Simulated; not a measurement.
# Ag4Er3, a composed functional: a self-consistent calculation at fixed positions

Program: an electronic-structure code (development build), plane waves with its own PAW datasets. The cell is a crystal's, with a point defect. It was generated, and needn't be a real material.

## Input

Lengths are in Å, energies in eV and positions fractional. Keys for the starting density, mixing and convergence are left out.

```yaml
crystal:
  lattice:
    - [3.582404, 3.647308, -3.665214]
    - [-3.664764, 3.54761, 3.483156]
    - [3.67517, -0.132209, 3.625771]
  atoms:
    - { symbol: Ag, position: [0.015571, 0.991578, 0.001422] }
    - { symbol: Ag, position: [0.509038, 0.53266, 0.017011] }
    - { symbol: Ag, position: [0.733298, 0.225961, 0.517422] }
    - { symbol: Ag, position: [0.2569, 0.733122, 0.471577] }
    - { symbol: Er, position: [0.208771, 0.259237, 0.504851] }
    - { symbol: Er, position: [0.509546, 0.022003, 0.957089] }
    - { symbol: Er, position: [0.005332, 0.508032, 0.001506] }
kpoints:
  mp_grid: { grid: [3, 3, 4], shift: [0.0, 0.0, 0.5] }
magnetization:
  spin_polarized: false
scf:
  occupations: { method: methfessel_paxton, width: 0.1909 }
  lower_state_search: "off"
hamiltonian:
  pseudopotentials: { kind: paw }
  xc:
    exchange: { pbe: { weight: 1.0, kappa: 0.779, mu: 0.1612 } }
    correlation: lda
basis:
  ecutwfc: 420
```

## Result

- Free energy: -66655.7072 eV per cell, -9522.2439 eV per atom (its zero depends on the PAW datasets)
- Energy extrapolated to zero smearing: -66655.6269 eV per cell
- Valence electrons: 142
- k-points at the start of the run: 18
- Spin: not polarised

Electrons near each atom are the smooth valence density's integral over a sphere (radii in Å: Ag 1.40, Er 1.40). The spheres may overlap, only waves up to 11 Å⁻¹ are summed, and the values aren't ionic charges.

| Atom | Electrons |
|---|---|
| Ag 1 | 18.10 |
| Ag 2 | 18.06 |
| Ag 3 | 18.11 |
| Ag 4 | 18.10 |
| Er 5 | 20.03 |
| Er 6 | 20.03 |
| Er 7 | 20.04 |

Long-wave Fourier components of the smooth valence density, as its integral over the cell times exp(-iG·r), in electrons:

| h k l | d, Å | Re | Im |
|---|---|---|---|
| 1 0 0 | 5.927 | 2.41 | -18.9 |
| 0 1 0 | 5.816 | -0.22 | -16.4 |
| 0 0 1 | 5.157 | 18.1 | 2.35 |
| 1 -1 0 | 5.088 | -19.5 | 7.19 |
| 1 0 -1 | 3.958 | 2.49 | 19.0 |
| 0 1 -1 | 3.958 | -5.78 | 12.7 |
| 1 0 1 | 3.826 | -5.39 | 12.6 |
| 0 1 1 | 3.766 | 5.58 | 25.1 |
| 1 -1 1 | 3.648 | 9.71 | -13.8 |
| 1 -1 -1 | 3.596 | 8.21 | -4.95 |
| 1 1 0 | 3.593 | 8.05 | 1.48 |
| 2 -1 0 | 3.092 | 11.0 | -16.5 |
| 1 -2 0 | 3.044 | -3.88 | 4.28 |
| 1 1 -1 | 3.022 | -12.6 | 5.53 |

This state isn't known to be the ground state.
